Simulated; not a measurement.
# Ag4Cd4, PBE: a self-consistent calculation at fixed positions

Program: an electronic-structure code (development build), plane waves with its own PAW datasets. The cell is strained, with displaced atoms. It was generated, and needn't be a real material.

## Input

Lengths are in Å, energies in eV and positions fractional. Keys for the starting density, mixing and convergence are left out.

```yaml
crystal:
  lattice:
    - [6.584046, 3.290654, -0.002983]
    - [0.005148, 6.571012, -0.001953]
    - [-0.001003, -0.000976, 3.290103]
  atoms:
    - { symbol: Ag, position: [0.969055, 0.98867, 0.965335] }
    - { symbol: Ag, position: [0.941343, 0.497445, 0.974885] }
    - { symbol: Ag, position: [0.491949, 0.239228, 0.954028] }
    - { symbol: Ag, position: [0.50855, 0.761686, 0.987683] }
    - { symbol: Cd, position: [0.240988, 0.128463, 0.490477] }
    - { symbol: Cd, position: [0.267159, 0.586411, 0.483775] }
    - { symbol: Cd, position: [0.722834, 0.411711, 0.498404] }
    - { symbol: Cd, position: [0.716687, 0.855003, 0.462855] }
kpoints:
  mp_grid: { grid: [3, 3, 6], shift: [0.0, 0.0, 0.5] }
magnetization:
  spin_polarized: false
scf:
  occupations: { method: cold, width: 0.2815 }
  lower_state_search: "off"
hamiltonian:
  pseudopotentials: { kind: paw }
  xc: pbe
basis:
  ecutwfc: 420
```

## Result

- Free energy: -63378.6380 eV per cell, -7922.3297 eV per atom (its zero depends on the PAW datasets)
- Energy extrapolated to zero smearing: -63378.6407 eV per cell
- Valence electrons: 156
- k-points at the start of the run: 27
- Spin: not polarised

Electrons near each atom are the smooth valence density's integral over a sphere (radii in Å: Ag 1.40, Cd 1.40). The spheres may overlap, only waves up to 11 Å⁻¹ are summed, and the values aren't ionic charges.

| Atom | Electrons |
|---|---|
| Ag 1 | 18.01 |
| Ag 2 | 18.27 |
| Ag 3 | 18.21 |
| Ag 4 | 18.37 |
| Cd 5 | 18.81 |
| Cd 6 | 18.79 |
| Cd 7 | 19.03 |
| Cd 8 | 19.07 |

Long-wave Fourier components of the smooth valence density, as its integral over the cell times exp(-iG·r), in electrons:

| h k l | d, Å | Re | Im |
|---|---|---|---|
| 1 0 0 | 6.582 | -9.23 | 9.10 |
| 1 1 0 | 5.883 | -9.05 | -6.29 |
| 0 1 0 | 5.875 | -4.79 | 1.94 |
| 2 1 0 | 3.652 | 12.6 | -7.07 |
| 1 -1 0 | 3.646 | 9.47 | -1.77 |
| 2 0 0 | 3.291 | -5.44 | 4.94 |
| 0 0 1 | 3.290 | -3.86 | 4.15 |
| 1 2 0 | 3.285 | -2.50 | 1.81 |
| 1 0 -1 | 2.944 | 4.80 | 6.77 |
| 1 0 1 | 2.942 | 4.61 | 8.21 |
| 2 2 0 | 2.941 | -2.28 | 17.7 |
| 0 2 0 | 2.938 | 8.35 | 2.06 |
| 1 1 -1 | 2.873 | 2.00 | -1.02 |
| 0 1 -1 | 2.871 | 2.11 | 0.79 |

This state isn't known to be the ground state.
